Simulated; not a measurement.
# TeCe2F2, PBE: a self-consistent calculation at fixed positions

Program: an electronic-structure code (development build), plane waves with its own PAW datasets. The cell is a known structure type with other elements put in, at an estimated volume. It was generated, and needn't be a real material.

## Input

Lengths are in Å, energies in eV and positions fractional. Keys for the starting density, mixing and convergence are left out.

```yaml
crystal:
  lattice:
    - [0.0, 4.12044, 0.0]
    - [4.12044, 0.0, 0.0]
    - [2.06022, 2.06022, -6.531158]
  atoms:
    - { symbol: Te, position: [0.0, 0.0, 0.0] }
    - { symbol: Ce, position: [0.344, 0.344, 0.312] }
    - { symbol: Ce, position: [0.656, 0.656, 0.688] }
    - { symbol: F, position: [0.25, 0.75, 0.5] }
    - { symbol: F, position: [0.75, 0.25, 0.5] }
kpoints:
  mp_grid: { grid: [5, 5, 3], shift: [0.5, 0.5, 0.0] }
magnetization:
  spin_polarized: false
scf:
  occupations: { method: fermi_dirac, width: 0.0539 }
  lower_state_search: "off"
hamiltonian:
  pseudopotentials: { kind: paw }
  xc: pbe
basis:
  ecutwfc: 420
```

## Result

- Free energy: -21753.7342 eV per cell, -4350.7468 eV per atom (its zero depends on the PAW datasets)
- Energy extrapolated to zero smearing: -21753.6258 eV per cell
- Valence electrons: 54
- k-points at the start of the run: 24
- Spin: not polarised

Electrons near each atom are the smooth valence density's integral over a sphere (radii in Å: Te 1.40, Ce 1.40, F 0.96). The spheres may overlap, only waves up to 11 Å⁻¹ are summed, and the values aren't ionic charges.

| Atom | Electrons |
|---|---|
| Te 1 | 14.12 |
| Ce 2 | 9.40 |
| Ce 3 | 9.40 |
| F 4 | 6.77 |
| F 5 | 6.77 |

Long-wave Fourier components of the smooth valence density, as its integral over the cell times exp(-iG·r), in electrons:

| h k l | d, Å | Re | Im |
|---|---|---|---|
| 0 0 1 | 6.531 | -6.22 | 0.00 |
| 0 1 0 | 3.930 | 4.11 | 0.00 |
| 0 1 1 | 3.930 | 4.11 | 0.00 |
| 1 0 0 | 3.930 | 4.11 | 0.00 |
| 1 0 1 | 3.930 | 4.11 | 0.00 |
| 0 0 2 | 3.266 | 13.9 | 0.00 |
| 0 1 2 | 2.993 | 18.4 | 0.00 |
| 0 1 -1 | 2.993 | 18.4 | 0.00 |
| 1 0 2 | 2.993 | 18.4 | 0.00 |
| 1 0 -1 | 2.993 | 18.4 | 0.00 |
| 1 1 1 | 2.914 | 7.41 | 0.00 |
| 1 -1 0 | 2.914 | 7.41 | 0.00 |
| 1 1 0 | 2.661 | 15.6 | 0.00 |
| 1 1 2 | 2.661 | 15.6 | 0.00 |

This state isn't known to be the ground state.
